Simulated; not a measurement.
# O10K2Sc2C2, r2SCAN: a self-consistent calculation at fixed positions

Program: an electronic-structure code (development build), plane waves with its own PAW datasets. The cell is a known structure type with other elements put in, at an estimated volume. It was generated, and needn't be a real material.

## Input

Lengths are in Å, energies in eV and positions fractional. Keys for the starting density, mixing and convergence are left out.

```yaml
crystal:
  lattice:
    - [5.019059, 0.0, 0.0]
    - [-2.50953, 4.346633, 0.0]
    - [0.0, 0.0, 9.692996]
  atoms:
    - { symbol: O, position: [0.3333, 0.6667, 0.447] }
    - { symbol: O, position: [0.6666, 0.3333, 0.947] }
    - { symbol: O, position: [0.3333, 0.6667, 0.053] }
    - { symbol: O, position: [0.6667, 0.3334, 0.553] }
    - { symbol: K, position: [0.0, 0.0, 0.0] }
    - { symbol: K, position: [0.0, 0.0, 0.5] }
    - { symbol: Sc, position: [0.3333, 0.6667, 0.25] }
    - { symbol: Sc, position: [0.6666, 0.3333, 0.75] }
    - { symbol: O, position: [0.812, 0.624, 0.25] }
    - { symbol: O, position: [0.188, 0.812, 0.75] }
    - { symbol: O, position: [0.376, 0.188, 0.25] }
    - { symbol: O, position: [0.188, 0.376, 0.75] }
    - { symbol: O, position: [0.812, 0.188, 0.25] }
    - { symbol: O, position: [0.624, 0.812, 0.75] }
    - { symbol: C, position: [0.6667, 0.3333, 0.25] }
    - { symbol: C, position: [0.3334, 0.6667, 0.75] }
kpoints:
  mp_grid: { grid: [4, 4, 2], shift: [0.0, 0.0, 0.0] }
magnetization:
  spin_polarized: false
scf:
  occupations: { method: fermi_dirac }
  lower_state_search: "off"
hamiltonian:
  pseudopotentials: { kind: paw }
  xc: r2scan
basis:
  ecutwfc: 500
```

## Result

- Free energy: -13555.7259 eV per cell, -847.2329 eV per atom (its zero depends on the PAW datasets)
- Energy extrapolated to zero smearing: -13555.4461 eV per cell
- Valence electrons: 108
- k-points at the start of the run: 20
- Spin: not polarised

Electrons near each atom are the smooth valence density's integral over a sphere (radii in Å: O 0.95, K 1.40, Sc 1.40, C 1.06). The spheres may overlap, only waves up to 11 Å⁻¹ are summed, and the values aren't ionic charges.

| Atom | Electrons |
|---|---|
| O 1 | 5.44 |
| O 2 | 5.44 |
| O 3 | 5.44 |
| O 4 | 5.44 |
| K 5 | 7.83 |
| K 6 | 7.83 |
| Sc 7 | 9.89 |
| Sc 8 | 9.89 |
| O 9 | 5.98 |
| O 10 | 5.98 |
| O 11 | 5.99 |
| O 12 | 5.98 |
| O 13 | 5.99 |
| O 14 | 5.99 |
| C 15 | 6.26 |
| C 16 | 6.26 |

Long-wave Fourier components of the smooth valence density, as its integral over the cell times exp(-iG·r), in electrons:

| h k l | d, Å | Re | Im |
|---|---|---|---|
| 0 0 2 | 4.846 | -24.1 | 0.00 |
| 0 1 0 | 4.347 | -7.55 | 0.00 |
| 1 -1 0 | 4.347 | -7.56 | -0.01 |
| 1 0 0 | 4.347 | -7.56 | 0.00 |
| 0 1 1 | 3.966 | 2.71 | 0.00 |
| 0 1 -1 | 3.966 | -2.71 | 0.00 |
| 1 -1 1 | 3.966 | 2.71 | 0.01 |
| 1 -1 -1 | 3.966 | -2.71 | -0.01 |
| 1 0 1 | 3.966 | -2.71 | -0.01 |
| 1 0 -1 | 3.966 | 2.70 | 0.00 |
| 0 1 2 | 3.236 | 11.7 | 0.00 |
| 0 1 -2 | 3.236 | 11.7 | 0.00 |
| 1 -1 2 | 3.236 | 11.7 | 0.00 |
| 1 -1 -2 | 3.236 | 11.7 | 0.00 |

This state isn't known to be the ground state.
